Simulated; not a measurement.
# Eu3Pt7B2, PBE: a self-consistent calculation at fixed positions

Program: an electronic-structure code (development build), plane waves with its own PAW datasets. The cell matches entry 4334423 of the Crystallography Open Database, at 0.975 times its volume per atom.

## Input

Lengths are in Å, energies in eV and positions fractional. Keys for the starting density, mixing and convergence are left out.

```yaml
crystal:
  lattice:
    - [5.500701, 0.0, 0.0]
    - [-2.750351, 4.763748, 0.0]
    - [-2.750351, 1.587913, 7.567443]
  atoms:
    - { symbol: Eu, position: [0.14405, 0.85595, 0.43215] }
    - { symbol: Eu, position: [0.85595, 0.14405, 0.56785] }
    - { symbol: Eu, position: [0.0, 0.0, 0.0] }
    - { symbol: Pt, position: [0.564, 0.436, 0.19626] }
    - { symbol: Pt, position: [0.564, 0.93174, 0.19626] }
    - { symbol: Pt, position: [0.06826, 0.436, 0.19626] }
    - { symbol: Pt, position: [0.436, 0.564, 0.80374] }
    - { symbol: Pt, position: [0.93174, 0.564, 0.80374] }
    - { symbol: Pt, position: [0.436, 0.06826, 0.80374] }
    - { symbol: Pt, position: [0.5, 0.5, 0.5] }
    - { symbol: B, position: [0.331, 0.669, 0.993] }
    - { symbol: B, position: [0.669, 0.331, 0.007] }
kpoints:
  mp_grid: { grid: [4, 4, 3], shift: [0.0, 0.0, 0.5] }
magnetization:
  spin_polarized: false
scf:
  occupations: { method: fermi_dirac }
  lower_state_search: "off"
hamiltonian:
  pseudopotentials: { kind: paw }
  xc: pbe
basis:
  ecutwfc: 420
```

## Result

- Free energy: -114263.2442 eV per cell, -9521.9370 eV per atom (its zero depends on the PAW datasets)
- Energy extrapolated to zero smearing: -114261.9681 eV per cell
- Valence electrons: 183
- k-points at the start of the run: 17
- Spin: not polarised

Electrons near each atom are the smooth valence density's integral over a sphere (radii in Å: Eu 1.40, Pt 1.40, B 1.15). The spheres may overlap, only waves up to 11 Å⁻¹ are summed, and the values aren't ionic charges.

| Atom | Electrons |
|---|---|
| Eu 1 | 14.80 |
| Eu 2 | 14.80 |
| Eu 3 | 14.86 |
| Pt 4 | 17.25 |
| Pt 5 | 17.25 |
| Pt 6 | 17.25 |
| Pt 7 | 17.25 |
| Pt 8 | 17.25 |
| Pt 9 | 17.25 |
| Pt 10 | 17.01 |
| B 11 | 3.28 |
| B 12 | 3.28 |

Long-wave Fourier components of the smooth valence density, as its integral over the cell times exp(-iG·r), in electrons:

| h k l | d, Å | Re | Im |
|---|---|---|---|
| 0 0 1 | 7.567 | 9.05 | 0.00 |
| 1 0 0 | 4.662 | -14.4 | 0.00 |
| 1 -1 -1 | 4.662 | -14.4 | 0.00 |
| 0 1 0 | 4.662 | -14.4 | 0.00 |
| 1 0 -1 | 4.393 | 0.16 | 0.00 |
| 1 -1 0 | 4.393 | 0.15 | 0.00 |
| 0 1 1 | 4.393 | 0.16 | 0.00 |
| 0 0 2 | 3.784 | -17.4 | 0.00 |
| 1 0 1 | 3.649 | 3.48 | 0.00 |
| 0 1 -1 | 3.649 | 3.48 | 0.00 |
| 1 -1 -2 | 3.649 | 3.47 | 0.00 |
| 0 1 2 | 3.287 | 4.65 | 0.00 |
| 1 0 -2 | 3.287 | 4.65 | 0.00 |
| 1 -1 1 | 3.287 | 4.65 | 0.00 |

This state isn't known to be the ground state.
